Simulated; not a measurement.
# Pb2Sb2O4Cl2, r2SCAN: a self-consistent calculation at fixed positions

Program: an electronic-structure code (development build), plane waves with its own PAW datasets. The cell is a crystal's, with a point defect. It was generated, and needn't be a real material.

## Input

Lengths are in Å, energies in eV and positions fractional. Keys for the starting density, mixing and convergence are left out.

```yaml
crystal:
  lattice:
    - [5.610051, 0.064811, 0.036437]
    - [2.734205, -6.056965, -0.062368]
    - [-0.035429, -0.071709, -5.616321]
  atoms:
    - { symbol: Pb, position: [0.391153, 0.227258, 0.752881] }
    - { symbol: Sb, position: [0.615015, 0.76133, 0.249112] }
    - { symbol: Sb, position: [0.106586, 0.832183, 0.760066] }
    - { symbol: Pb, position: [0.916291, 0.145674, 0.25601] }
    - { symbol: O, position: [0.220279, 0.992148, 0.991745] }
    - { symbol: O, position: [0.789702, 0.999739, 0.48446] }
    - { symbol: O, position: [0.786477, 0.991869, 0.990983] }
    - { symbol: O, position: [0.232564, 0.008447, 0.514166] }
    - { symbol: Cl, position: [0.762239, 0.488271, 0.764796] }
    - { symbol: Cl, position: [0.255164, 0.491558, 0.251346] }
kpoints:
  mp_grid: { grid: [4, 3, 3], shift: [0.0, 0.5, 0.5] }
magnetization:
  spin_polarized: false
scf:
  occupations: { method: gaussian, width: 0.0255 }
  lower_state_search: "off"
hamiltonian:
  pseudopotentials: { kind: paw }
  xc: r2scan
total_charge: 2
basis:
  ecutwfc: 500
```

## Result

- Free energy: -41296.2865 eV per cell, -4129.6286 eV per atom (its zero depends on the PAW datasets)
- Energy extrapolated to zero smearing: -41296.2859 eV per cell
- Valence electrons: 94
- k-points at the start of the run: 19
- Spin: not polarised

Electrons near each atom are the smooth valence density's integral over a sphere (radii in Å: Pb 1.40, Sb 1.40, O 0.95, Cl 1.28). The spheres may overlap, only waves up to 11 Å⁻¹ are summed, and the values aren't ionic charges.

| Atom | Electrons |
|---|---|
| Pb 1 | 11.70 |
| Sb 2 | 12.33 |
| Sb 3 | 13.05 |
| Pb 4 | 12.18 |
| O 5 | 5.68 |
| O 6 | 5.68 |
| O 7 | 5.63 |
| O 8 | 5.63 |
| Cl 9 | 6.06 |
| Cl 10 | 6.06 |

Long-wave Fourier components of the smooth valence density, as its integral over the cell times exp(-iG·r), in electrons:

| h k l | d, Å | Re | Im |
|---|---|---|---|
| 0 1 0 | 6.087 | 26.3 | 2.42 |
| 0 0 1 | 5.615 | 1.15 | 0.75 |
| 1 0 0 | 5.139 | 5.85 | -1.30 |
| 1 1 0 | 5.050 | 8.31 | -0.52 |
| 0 1 1 | 4.181 | 3.13 | 2.03 |
| 0 1 -1 | 4.075 | -3.59 | 0.96 |
| 1 0 -1 | 3.833 | -14.8 | -1.38 |
| 1 1 -1 | 3.756 | 11.2 | -1.61 |
| 1 1 1 | 3.754 | -9.82 | 1.97 |
| 1 0 1 | 3.750 | 15.4 | 1.27 |
| 1 -1 0 | 3.324 | 13.1 | -1.01 |
| 1 2 0 | 3.252 | 16.9 | 1.09 |
| 0 2 0 | 3.043 | 2.57 | 0.70 |
| 1 -1 -1 | 2.897 | -35.8 | 3.21 |

This state isn't known to be the ground state.
